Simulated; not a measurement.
# Si2V2Sr3, PBE: a self-consistent calculation at fixed positions

Program: an electronic-structure code (development build), plane waves with its own PAW datasets. The cell is a known structure type with other elements put in, at an estimated volume. It was generated, and needn't be a real material.

## Input

Lengths are in Å, energies in eV and positions fractional. Keys for the starting density, mixing and convergence are left out.

```yaml
crystal:
  lattice:
    - [0.0, 0.0, 4.813361]
    - [4.060183, 0.0, 0.0]
    - [2.030091, 9.472595, -2.406681]
  atoms:
    - { symbol: Si, position: [0.361, 0.639, 0.722] }
    - { symbol: Si, position: [0.639, 0.361, 0.278] }
    - { symbol: V, position: [0.434, 0.066, 0.868], spin: 2, spin_axis: [0.20337, 0.94895, -0.2411] }
    - { symbol: V, position: [0.566, 0.934, 0.132], spin: -2, spin_axis: [0.20337, 0.94895, -0.2411] }
    - { symbol: Sr, position: [0.0, 0.5, 0.0] }
    - { symbol: Sr, position: [0.185, 0.815, 0.37] }
    - { symbol: Sr, position: [0.815, 0.185, 0.63] }
kpoints:
  mp_grid: { grid: [4, 5, 2], shift: [0.0, 0.0, 0.5] }
magnetization:
  noncollinear: true
  spin_orbit: false
scf:
  occupations: { method: fermi_dirac }
hamiltonian:
  pseudopotentials: { kind: paw }
  xc: pbe
basis:
  ecutwfc: 420
```

## Result

- Free energy: -17728.4828 eV per cell, -2532.6404 eV per atom (its zero depends on the PAW datasets)
- Energy extrapolated to zero smearing: -17728.3952 eV per cell
- Valence electrons: 64
- k-points at the start of the run: 20
- Spin: spinor wavefunctions
- Total spin moment of the cell: about (0.0, 0.0, 0.0) μB

Electrons near each atom are the smooth valence density's integral over a sphere (radii in Å: Si 1.40, V 1.40, Sr 1.40). The spheres may overlap, only waves up to 11 Å⁻¹ are summed, and the values aren't ionic charges. The spin moments are the program's own, under a smooth weight round each atom that overlaps its neighbours', so an atom can show some of a neighbour's spin and they needn't add up to the total.

| Atom | Electrons | Spin moment (x, y, z), μB |
|---|---|---|
| Si 1 | 3.35 | -0.01, -0.04, 0.01 |
| Si 2 | 3.35 | 0.01, 0.04, -0.01 |
| V 3 | 12.14 | 0.35, 1.65, -0.42 |
| V 4 | 12.14 | -0.35, -1.65, 0.42 |
| Sr 5 | 8.08 | 0.00, 0.00, 0.00 |
| Sr 6 | 8.06 | 0.00, -0.02, 0.01 |
| Sr 7 | 8.06 | 0.00, 0.02, -0.01 |

Long-wave Fourier components of the smooth valence density, as its integral over the cell times exp(-iG·r), in electrons:

| h k l | d, Å | Re | Im |
|---|---|---|---|
| 0 0 1 | 9.473 | 12.2 | 0.00 |
| 0 0 2 | 4.736 | -0.61 | 0.00 |
| 1 0 0 | 4.665 | -10.4 | 0.00 |
| 1 0 -1 | 4.665 | -10.4 | 0.00 |
| 0 1 0 | 3.970 | 14.3 | 0.00 |
| 0 1 1 | 3.970 | 14.3 | 0.00 |
| 1 0 1 | 3.828 | -7.98 | 0.00 |
| 1 0 -2 | 3.828 | -7.98 | 0.00 |
| 0 1 2 | 3.415 | -6.79 | 0.00 |
| 0 1 -1 | 3.415 | -6.79 | 0.00 |
| 0 0 3 | 3.158 | 0.30 | 0.00 |
| 1 1 0 | 3.103 | -9.85 | 0.00 |
| 1 -1 -1 | 3.103 | -9.85 | 0.00 |
| 1 0 2 | 2.977 | 21.4 | 0.00 |

This state isn't known to be the ground state.
